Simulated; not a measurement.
# Sn2Nb6, PBE: a self-consistent calculation at fixed positions

Program: an electronic-structure code (development build), plane waves with its own PAW datasets. The cell is a known structure type with other elements put in, at an estimated volume. It was generated, and needn't be a real material.

## Input

Lengths are in Å, energies in eV and positions fractional. Keys for the starting density, mixing and convergence are left out.

```yaml
crystal:
  lattice:
    - [5.40376, 0.0, 0.0]
    - [0.0, 5.40376, 0.0]
    - [0.0, 0.0, 5.40376]
  atoms:
    - { symbol: Sn, position: [0.0, 0.0, 0.0] }
    - { symbol: Sn, position: [0.5, 0.5, 0.5] }
    - { symbol: Nb, position: [0.25, 0.0, 0.5] }
    - { symbol: Nb, position: [0.5, 0.75, 0.0] }
    - { symbol: Nb, position: [0.75, 0.0, 0.5] }
    - { symbol: Nb, position: [0.5, 0.25, 0.0] }
    - { symbol: Nb, position: [0.0, 0.5, 0.75] }
    - { symbol: Nb, position: [0.0, 0.5, 0.25] }
kpoints:
  mp_grid: { grid: [4, 4, 4], shift: [0.5, 0.5, 0.5] }
magnetization:
  spin_polarized: false
scf:
  occupations: { method: fermi_dirac }
  lower_state_search: "off"
hamiltonian:
  pseudopotentials: { kind: paw }
  xc: pbe
basis:
  ecutwfc: 420
```

## Result

- Free energy: -39363.5480 eV per cell, -4920.4435 eV per atom (its zero depends on the PAW datasets)
- Energy extrapolated to zero smearing: -39363.3712 eV per cell
- Valence electrons: 106
- k-points at the start of the run: 4
- Spin: not polarised

Electrons near each atom are the smooth valence density's integral over a sphere (radii in Å: Sn 1.40, Nb 1.40). The spheres may overlap, only waves up to 11 Å⁻¹ are summed, and the values aren't ionic charges.

| Atom | Electrons |
|---|---|
| Sn 1 | 12.48 |
| Sn 2 | 12.48 |
| Nb 3 | 11.32 |
| Nb 4 | 11.32 |
| Nb 5 | 11.32 |
| Nb 6 | 11.32 |
| Nb 7 | 11.32 |
| Nb 8 | 11.32 |

Long-wave Fourier components of the smooth valence density, as its integral over the cell times exp(-iG·r), in electrons:

| h k l | d, Å | Re | Im |
|---|---|---|---|
| 0 1 1 | 3.821 | 2.46 | 0.00 |
| 0 1 -1 | 3.821 | 2.46 | 0.00 |
| 1 0 1 | 3.821 | 2.46 | 0.00 |
| 1 0 -1 | 3.821 | 2.46 | 0.00 |
| 1 1 0 | 3.821 | 2.46 | 0.00 |
| 1 -1 0 | 3.821 | 2.46 | 0.00 |
| 0 0 2 | 2.702 | 26.8 | 0.00 |
| 0 2 0 | 2.702 | 26.8 | 0.00 |
| 2 0 0 | 2.702 | 26.8 | 0.00 |
| 0 1 2 | 2.417 | 20.2 | 0.00 |
| 0 1 -2 | 2.417 | 20.2 | 0.00 |
| 0 2 1 | 2.417 | -20.2 | 0.00 |
| 0 2 -1 | 2.417 | -20.2 | 0.00 |
| 1 0 2 | 2.417 | -20.2 | 0.00 |

This state isn't known to be the ground state.
